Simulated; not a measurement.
# Li4Pb2Si2S8, PBE: a self-consistent calculation at fixed positions

Program: an electronic-structure code (development build), plane waves with its own PAW datasets. The cell is a slab in vacuum. It was generated, and needn't be a real material.

## Input

Lengths are in Å, energies in eV and positions fractional. Keys for the starting density, mixing and convergence are left out.

```yaml
crystal:
  lattice:
    - [5.956898, 0.0, 0.0]
    - [-0.982309, 5.876245, 0.0]
    - [0.0, 0.0, 25.51602919]
  atoms:
    - { symbol: Li, position: [0.626597, 0.091182, 0.38087375] }
    - { symbol: Li, position: [0.117092, 0.626458, 0.54500802] }
    - { symbol: Li, position: [0.123082, 0.609386, 0.37544349] }
    - { symbol: Li, position: [0.560546, 0.076444, 0.54261503] }
    - { symbol: Pb, position: [0.068242, 0.10383, 0.46680682] }
    - { symbol: Pb, position: [0.619189, 0.565633, 0.64567505] }
    - { symbol: Si, position: [0.620195, 0.569407, 0.46204955] }
    - { symbol: Si, position: [0.081348, 0.08421, 0.64373768] }
    - { symbol: S, position: [0.265991, 0.254561, 0.35432495] }
    - { symbol: S, position: [0.715862, 0.695688, 0.52543781] }
    - { symbol: S, position: [0.241375, 0.623059, 0.45736735] }
    - { symbol: S, position: [0.738337, 0.123075, 0.64325725] }
    - { symbol: S, position: [0.747954, 0.76802, 0.39302933] }
    - { symbol: S, position: [0.231466, 0.196048, 0.5744446] }
    - { symbol: S, position: [0.594512, 0.21198, 0.47404194] }
    - { symbol: S, position: [0.129994, 0.744883, 0.64077809] }
kpoints:
  mp_grid: { grid: [3, 3, 1], shift: [0.0, 0.0, 0.0] }
magnetization:
  spin_polarized: false
scf:
  occupations: { method: fermi_dirac }
hamiltonian:
  pseudopotentials: { kind: paw }
  xc: pbe
basis:
  ecutwfc: 420
efield:
  axis: 3
  dipole_correction: true
```

## Result

- Free energy: -33127.8004 eV per cell, -2070.4875 eV per atom (its zero depends on the PAW datasets)
- Energy extrapolated to zero smearing: -33127.6803 eV per cell
- Valence electrons: 96
- k-points at the start of the run: 5
- Spin: not polarised

Electrons near each atom are the smooth valence density's integral over a sphere (radii in Å: Li 1.40, Pb 1.40, Si 1.40, S 1.32). The spheres may overlap, only waves up to 11 Å⁻¹ are summed, and the values aren't ionic charges.

| Atom | Electrons |
|---|---|
| Li 1 | 2.79 |
| Li 2 | 2.70 |
| Li 3 | 2.79 |
| Li 4 | 3.35 |
| Pb 5 | 11.80 |
| Pb 6 | 11.74 |
| Si 7 | 4.34 |
| Si 8 | 3.96 |
| S 9 | 5.05 |
| S 10 | 5.69 |
| S 11 | 5.36 |
| S 12 | 5.38 |
| S 13 | 5.37 |
| S 14 | 5.47 |
| S 15 | 5.54 |
| S 16 | 5.38 |

Long-wave Fourier components of the smooth valence density, as its integral over the cell times exp(-iG·r), in electrons:

| h k l | d, Å | Re | Im |
|---|---|---|---|
| 0 0 1 | 25.516 | -76.6 | 9.63 |
| 0 0 2 | 12.758 | 33.0 | -8.37 |
| 0 0 3 | 8.505 | 4.60 | -4.15 |
| 0 0 4 | 6.379 | -15.1 | 17.8 |
| 0 1 0 | 5.876 | 0.61 | -1.73 |
| 1 0 0 | 5.875 | 0.23 | 1.74 |
| 0 1 1 | 5.726 | -6.40 | -1.78 |
| 0 1 -1 | 5.726 | 1.97 | 6.13 |
| 1 0 1 | 5.726 | -8.17 | -3.36 |
| 1 0 -1 | 5.726 | 5.30 | 2.73 |
| 0 1 2 | 5.337 | 9.91 | 1.76 |
| 0 1 -2 | 5.337 | 1.19 | -8.49 |
| 1 0 2 | 5.337 | 11.1 | 1.61 |
| 1 0 -2 | 5.337 | -3.16 | -7.16 |

This state isn't known to be the ground state.
